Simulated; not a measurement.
# NiSnF6, a composed functional: a self-consistent calculation at fixed positions

Program: an electronic-structure code (development build), plane waves with its own PAW datasets. The cell matches entry 1537436 of the Crystallography Open Database, at 0.985 times its volume per atom.

## Input

Lengths are in Å, energies in eV and positions fractional. Keys for the starting density, mixing and convergence are left out.

```yaml
crystal:
  lattice:
    - [2.56316527, 1.47983988, 4.56481227]
    - [-2.56316527, 1.47983988, 4.56481227]
    - [0.0, -2.95968972, 4.56481227]
  atoms:
    - { symbol: Ni, position: [0.5, 0.5, 0.5] }
    - { symbol: Sn, position: [0.0, 0.0, 0.0] }
    - { symbol: F, position: [0.421, 0.809, 0.019] }
    - { symbol: F, position: [0.019, 0.421, 0.809] }
    - { symbol: F, position: [0.809, 0.019, 0.421] }
    - { symbol: F, position: [0.579, 0.191, 0.981] }
    - { symbol: F, position: [0.981, 0.579, 0.191] }
    - { symbol: F, position: [0.191, 0.981, 0.579] }
kpoints:
  mp_grid: { grid: [4, 4, 4], shift: [0.0, 0.0, 0.0] }
magnetization:
  spin_polarized: false
scf:
  occupations: { method: fermi_dirac, width: 0.0102 }
  lower_state_search: "off"
hamiltonian:
  pseudopotentials: { kind: paw }
  xc: { exchange: r2scan, correlation: pbe }
basis:
  ecutwfc: 500
```

## Result

- Free energy: -16740.1940 eV per cell, -2092.5242 eV per atom (its zero depends on the PAW datasets)
- Energy extrapolated to zero smearing: -16740.1845 eV per cell
- Valence electrons: 74
- k-points at the start of the run: 14
- Spin: not polarised

Electrons near each atom are the smooth valence density's integral over a sphere (radii in Å: Ni 1.38, Sn 1.40, F 0.96). The spheres may overlap, only waves up to 11 Å⁻¹ are summed, and the values aren't ionic charges.

| Atom | Electrons |
|---|---|
| Ni 1 | 16.49 |
| Sn 2 | 13.00 |
| F 3 | 6.75 |
| F 4 | 6.75 |
| F 5 | 6.75 |
| F 6 | 6.75 |
| F 7 | 6.75 |
| F 8 | 6.75 |

Long-wave Fourier components of the smooth valence density, as its integral over the cell times exp(-iG·r), in electrons:

| h k l | d, Å | Re | Im |
|---|---|---|---|
| 1 1 1 | 4.565 | -4.78 | 0.00 |
| 0 0 1 | 4.223 | 0.87 | 0.00 |
| 0 1 0 | 4.223 | 0.87 | 0.00 |
| 1 0 0 | 4.223 | 0.87 | 0.00 |
| 0 1 1 | 3.725 | 19.7 | 0.00 |
| 1 1 0 | 3.725 | 19.7 | 0.00 |
| 1 0 1 | 3.725 | 19.7 | 0.00 |
| 1 2 1 | 2.711 | 23.6 | 0.00 |
| 1 1 2 | 2.711 | 23.6 | 0.00 |
| 2 1 1 | 2.711 | 23.6 | 0.00 |
| 0 1 -1 | 2.563 | 6.18 | 0.00 |
| 1 0 -1 | 2.563 | 6.18 | 0.00 |
| 1 -1 0 | 2.563 | 6.18 | 0.00 |
| 1 2 2 | 2.331 | -9.85 | 0.00 |

This state isn't known to be the ground state.
